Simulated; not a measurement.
# Ni2Te4, r2SCAN: a self-consistent calculation at fixed positions

Program: an electronic-structure code (development build), plane waves with its own PAW datasets. The cell is a known structure type with other elements put in, then strained and with its atoms displaced. It was generated, and needn't be a real material.

## Input

Lengths are in Å, energies in eV and positions fractional. Keys for the starting density, mixing and convergence are left out.

```yaml
crystal:
  lattice:
    - [3.895917, 0.077788, -0.073206]
    - [0.106223, 5.313448, 0.071536]
    - [-0.118766, 0.08499, 6.330387]
  atoms:
    - { symbol: Ni, position: [0.992265, 0.951932, 0.99238] }
    - { symbol: Ni, position: [0.610992, 0.492854, 0.523534] }
    - { symbol: Te, position: [0.982182, 0.242047, 0.305093] }
    - { symbol: Te, position: [0.49325, 0.291919, 0.886325] }
    - { symbol: Te, position: [0.986247, 0.766308, 0.649255] }
    - { symbol: Te, position: [0.543134, 0.707799, 0.102248] }
kpoints:
  mp_grid: { grid: [5, 4, 3], shift: [0.0, 0.0, 0.5] }
magnetization:
  spin_polarized: false
scf:
  occupations: { method: fermi_dirac, width: 0.01 }
  lower_state_search: "off"
hamiltonian:
  pseudopotentials: { kind: paw }
  xc: r2scan
basis:
  ecutwfc: 500
```

## Result

- Free energy: -39668.8061 eV per cell, -6611.4677 eV per atom (its zero depends on the PAW datasets)
- Energy extrapolated to zero smearing: -39668.8055 eV per cell
- Valence electrons: 100
- k-points at the start of the run: 31
- Spin: not polarised

Electrons near each atom are the smooth valence density's integral over a sphere (radii in Å: Ni 1.38, Te 1.40). The spheres may overlap, only waves up to 11 Å⁻¹ are summed, and the values aren't ionic charges.

| Atom | Electrons |
|---|---|
| Ni 1 | 18.09 |
| Ni 2 | 17.88 |
| Te 3 | 14.16 |
| Te 4 | 14.19 |
| Te 5 | 14.25 |
| Te 6 | 14.26 |

Long-wave Fourier components of the smooth valence density, as its integral over the cell times exp(-iG·r), in electrons:

| h k l | d, Å | Re | Im |
|---|---|---|---|
| 0 0 1 | 6.325 | 8.74 | 2.18 |
| 0 1 0 | 5.309 | -5.55 | 4.06 |
| 0 1 1 | 4.124 | 17.8 | 1.53 |
| 0 1 -1 | 4.011 | 30.3 | 4.16 |
| 1 0 0 | 3.891 | 3.96 | 15.3 |
| 1 0 -1 | 3.373 | -0.82 | -4.42 |
| 1 0 1 | 3.259 | 1.16 | -10.4 |
| 1 1 0 | 3.201 | 28.2 | -3.84 |
| 0 0 2 | 3.163 | 20.9 | -5.55 |
| 1 -1 0 | 3.079 | 32.5 | -13.6 |
| 1 1 -1 | 2.873 | 28.7 | 7.56 |
| 1 1 1 | 2.840 | -22.5 | 12.0 |
| 1 -1 -1 | 2.821 | -18.8 | 4.48 |
| 0 1 2 | 2.751 | 28.0 | 13.0 |

This state isn't known to be the ground state.
